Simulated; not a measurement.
# HgN2Rb2, a composed functional: a self-consistent calculation at fixed positions

Program: an electronic-structure code (development build), plane waves with its own PAW datasets. The cell is a known structure type with other elements put in, at an estimated volume. It was generated, and needn't be a real material.

## Input

Lengths are in Å, energies in eV and positions fractional. Keys for the starting density, mixing and convergence are left out.

```yaml
crystal:
  lattice:
    - [0.0, 4.144586, 0.0]
    - [4.144586, 0.0, 0.0]
    - [2.072293, 2.072293, -7.129108]
  atoms:
    - { symbol: Hg, position: [0.0, 0.0, 0.0] }
    - { symbol: "N", position: [0.1387, 0.1387, 0.7226] }
    - { symbol: "N", position: [0.8613, 0.8613, 0.2774] }
    - { symbol: Rb, position: [0.333, 0.333, 0.334] }
    - { symbol: Rb, position: [0.667, 0.667, 0.666] }
kpoints:
  mp_grid: { grid: [5, 5, 3], shift: [0.5, 0.5, 0.5] }
magnetization:
  spin_polarized: false
scf:
  occupations: { method: methfessel_paxton, width: 0.0127 }
  lower_state_search: "off"
hamiltonian:
  pseudopotentials: { kind: paw }
  xc: { exchange: r2scan, correlation: pbe }
basis:
  ecutwfc: 500
```

## Result

- Free energy: -21147.1454 eV per cell, -4229.4291 eV per atom (its zero depends on the PAW datasets)
- Energy extrapolated to zero smearing: -21147.1454 eV per cell
- Valence electrons: 48
- k-points at the start of the run: 24
- Spin: not polarised

Electrons near each atom are the smooth valence density's integral over a sphere (radii in Å: Hg 1.40, N 1.02, Rb 1.40). The spheres may overlap, only waves up to 11 Å⁻¹ are summed, and the values aren't ionic charges.

| Atom | Electrons |
|---|---|
| Hg 1 | 18.94 |
| N 2 | 4.63 |
| N 3 | 4.63 |
| Rb 4 | 7.51 |
| Rb 5 | 7.51 |

Long-wave Fourier components of the smooth valence density, as its integral over the cell times exp(-iG·r), in electrons:

| h k l | d, Å | Re | Im |
|---|---|---|---|
| 0 0 1 | 7.129 | 8.81 | 0.00 |
| 0 1 0 | 3.980 | 14.8 | 0.00 |
| 0 1 1 | 3.980 | 14.8 | 0.00 |
| 1 0 0 | 3.980 | 14.8 | 0.00 |
| 1 0 1 | 3.980 | 14.8 | 0.00 |
| 0 0 2 | 3.565 | 1.59 | 0.00 |
| 0 1 2 | 3.124 | 15.5 | 0.00 |
| 0 1 -1 | 3.124 | 15.5 | 0.00 |
| 1 0 2 | 3.124 | 15.5 | 0.00 |
| 1 0 -1 | 3.124 | 15.5 | 0.00 |
| 1 1 1 | 2.931 | 27.0 | 0.00 |
| 1 -1 0 | 2.931 | 27.0 | 0.00 |
| 1 1 0 | 2.711 | 6.55 | 0.00 |
| 1 1 2 | 2.711 | 6.55 | 0.00 |

This state isn't known to be the ground state.
